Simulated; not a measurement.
# B4Ru2, a composed functional: a self-consistent calculation at fixed positions

Program: an electronic-structure code (development build), plane waves with its own PAW datasets. The cell is strained, with displaced atoms. It was generated, and needn't be a real material.

## Input

Lengths are in Å, energies in eV and positions fractional. Keys for the starting density, mixing and convergence are left out.

```yaml
crystal:
  lattice:
    - [4.67855, 0.002027, 0.003112]
    - [0.00125, 2.884915, 0.000393]
    - [0.00271, 0.000555, 4.075097]
  atoms:
    - { symbol: B, position: [0.057745, 0.256009, 0.624795] }
    - { symbol: B, position: [0.441391, 0.252784, 0.651126] }
    - { symbol: B, position: [0.560702, 0.74781, 0.351392] }
    - { symbol: B, position: [0.939418, 0.752651, 0.366069] }
    - { symbol: Ru, position: [0.264894, 0.24183, 0.154905] }
    - { symbol: Ru, position: [0.750482, 0.731385, 0.845773] }
kpoints:
  mp_grid: { grid: [3, 4, 3], shift: [0, 0, 0] }
magnetization:
  spin_polarized: false
scf:
  occupations: { method: gaussian, width: 0.0201 }
hamiltonian:
  pseudopotentials: { kind: paw }
  xc:
    exchange: hjs_pbesol
    correlation: pbesol
    exx: { coeff: 0.314, omega: 0.217 }
basis:
  ecutwfc: 420
```

## Result

The hybrid ran on the mesh above. Its free energy and density were then corrected to a 4×6×5 mesh, by adding the change that a PBEsol run showed between the two meshes.

- Free energy: -12298.2335 eV per cell, -2049.7056 eV per atom (its zero depends on the PAW datasets)
- Valence electrons: 44
- k-points at the start of the run: 19
- Spin: not polarised

Electrons near each atom are the smooth valence density's integral over a sphere (radii in Å: B 1.15, Ru 1.40). The spheres may overlap, only waves up to 11 Å⁻¹ are summed, and the values aren't ionic charges.

| Atom | Electrons |
|---|---|
| B 1 | 3.26 |
| B 2 | 3.23 |
| B 3 | 3.27 |
| B 4 | 3.26 |
| Ru 5 | 15.74 |
| Ru 6 | 15.74 |

Long-wave Fourier components of the smooth valence density, as its integral over the cell times exp(-iG·r), in electrons:

| h k l | d, Å | Re | Im |
|---|---|---|---|
| 1 0 0 | 4.678 | -1.16 | 0.12 |
| 0 0 1 | 4.075 | 8.56 | -0.09 |
| 1 0 1 | 3.075 | -15.5 | 0.78 |
| 1 0 -1 | 3.071 | 13.9 | -0.68 |
| 0 1 0 | 2.885 | -0.69 | -0.05 |
| 1 1 0 | 2.457 | -16.8 | -0.54 |
| 1 -1 0 | 2.455 | 16.7 | -2.02 |
| 0 1 1 | 2.355 | -9.82 | -1.05 |
| 0 1 -1 | 2.354 | 9.33 | 1.10 |
| 2 0 0 | 2.339 | -12.0 | 1.41 |
| 1 1 1 | 2.105 | -5.62 | -0.17 |
| 1 -1 1 | 2.103 | 6.24 | -0.98 |
| 1 1 -1 | 2.103 | -7.03 | -0.27 |
| 1 -1 -1 | 2.102 | 6.33 | -0.90 |

This state isn't known to be the ground state.
